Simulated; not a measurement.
# O3PbTi, PBE: a self-consistent calculation at fixed positions

Program: an electronic-structure code (development build), plane waves with its own PAW datasets. The cell is strained, with displaced atoms. It was generated, and needn't be a real material.

## Input

Lengths are in Å, energies in eV and positions fractional. Keys for the starting density, mixing and convergence are left out.

```yaml
crystal:
  lattice:
    - [3.92914644, 0.01112979, -0.00761177]
    - [0.01112979, 3.92634669, -0.0031163]
    - [-0.00806198, -0.00330062, 4.14658683]
  atoms:
    - { symbol: O, position: [0.50194028, 0.99518172, 0.60403056] }
    - { symbol: O, position: [0.00238506, 0.48952166, 0.63905069] }
    - { symbol: O, position: [0.49859054, 0.50348242, 0.12509607] }
    - { symbol: Pb, position: [0.992139, 0.98048833, 0.03862831] }
    - { symbol: Ti, position: [0.50783791, 0.48931856, 0.51544324] }
kpoints:
  mp_grid: { grid: [5, 5, 4], shift: [0.5, 0.0, 0.5] }
magnetization:
  spin_polarized: false
scf:
  occupations: { method: cold, width: 0.2385 }
  lower_state_search: "off"
hamiltonian:
  pseudopotentials: { kind: paw }
  xc: pbe
basis:
  ecutwfc: 420
```

## Result

- Free energy: -16111.9831 eV per cell, -3222.3966 eV per atom (its zero depends on the PAW datasets)
- Energy extrapolated to zero smearing: -16111.9831 eV per cell
- Valence electrons: 44
- k-points at the start of the run: 50
- Spin: not polarised

Electrons near each atom are the smooth valence density's integral over a sphere (radii in Å: O 0.95, Pb 1.40, Ti 1.40). The spheres may overlap, only waves up to 11 Å⁻¹ are summed, and the values aren't ionic charges.

| Atom | Electrons |
|---|---|
| O 1 | 5.68 |
| O 2 | 5.67 |
| O 3 | 5.82 |
| Pb 4 | 11.79 |
| Ti 5 | 12.46 |

Long-wave Fourier components of the smooth valence density, as the integral over the cell of the density times exp(-iG·r), in electrons:

| h k l | d, Å | Re | Im |
|---|---|---|---|
| 0 0 1 | 4.147 | -3.31 | 2.03 |
| 1 0 0 | 3.929 | -4.35 | 0.82 |
| 0 1 0 | 3.926 | -4.39 | 0.48 |
| 1 0 -1 | 2.858 | 11.3 | -1.45 |
| 0 1 -1 | 2.853 | 9.47 | 1.40 |
| 0 1 1 | 2.849 | 10.4 | 1.47 |
| 1 0 1 | 2.847 | 11.3 | 1.38 |
| 1 1 0 | 2.785 | 9.27 | 0.94 |
| 1 -1 0 | 2.769 | 9.27 | -0.63 |
| 1 1 -1 | 2.316 | 6.92 | 9.31 |
| 1 1 1 | 2.308 | 7.61 | -7.40 |
| 1 -1 -1 | 2.305 | 7.59 | 8.38 |
| 1 -1 1 | 2.301 | 7.05 | -8.27 |
| 0 0 2 | 2.073 | 9.15 | -12.5 |

This state isn't known to be the ground state.
